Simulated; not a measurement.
# PbSe, PBE: a self-consistent calculation at fixed positions

Program: an electronic-structure code (development build), plane waves with its own PAW datasets. The cell is a known structure type with other elements put in, then strained and with its atoms displaced. It was generated, and needn't be a real material.

## Input

Lengths are in Å, energies in eV and positions fractional. Keys for the starting density, mixing and convergence are left out.

```yaml
crystal:
  lattice:
    - [0.155961, 3.069289, 3.075677]
    - [3.085632, 0.02856, 3.203078]
    - [3.010389, 3.121447, 0.103803]
  atoms:
    - { symbol: Pb, position: [0.03329, 0.950968, 0.99049] }
    - { symbol: Se, position: [0.438985, 0.528303, 0.558178] }
kpoints:
  mp_grid: { grid: [5, 5, 5], shift: [0.5, 0.0, 0.5] }
magnetization:
  spin_polarized: false
scf:
  occupations: { method: fermi_dirac }
  lower_state_search: "off"
hamiltonian:
  pseudopotentials: { kind: paw }
  xc: pbe
basis:
  ecutwfc: 420
```

## Result

- Free energy: -17376.2472 eV per cell, -8688.1236 eV per atom (its zero depends on the PAW datasets)
- Energy extrapolated to zero smearing: -17376.2471 eV per cell
- Valence electrons: 30
- k-points at the start of the run: 63
- Spin: not polarised

Electrons near each atom are the smooth valence density's integral over a sphere (radii in Å: Pb 1.40, Se 1.40). The spheres may overlap, only waves up to 11 Å⁻¹ are summed, and the values aren't ionic charges.

| Atom | Electrons |
|---|---|
| Pb 1 | 11.98 |
| Se 2 | 15.07 |

Long-wave Fourier components of the smooth valence density, as its integral over the cell times exp(-iG·r), in electrons:

| h k l | d, Å | Re | Im |
|---|---|---|---|
| 1 1 1 | 3.628 | -3.31 | 3.32 |
| 0 1 0 | 3.581 | -3.56 | 4.76 |
| 0 0 1 | 3.463 | -2.59 | 4.73 |
| 1 0 0 | 3.384 | -2.69 | -6.09 |
| 1 1 0 | 3.080 | 18.5 | 3.02 |
| 1 0 1 | 3.080 | 18.7 | -0.94 |
| 0 1 1 | 2.963 | 16.1 | -3.06 |
| 1 2 1 | 2.222 | 12.6 | -0.60 |
| 0 1 -1 | 2.188 | 13.2 | 2.81 |
| 2 1 1 | 2.168 | 13.1 | 1.61 |
| 1 1 2 | 2.165 | 12.0 | -3.17 |
| 1 -1 0 | 2.107 | 11.0 | 2.05 |
| 1 0 -1 | 2.058 | 10.2 | 4.25 |
| 2 2 1 | 1.892 | -3.55 | 0.67 |

This state isn't known to be the ground state.
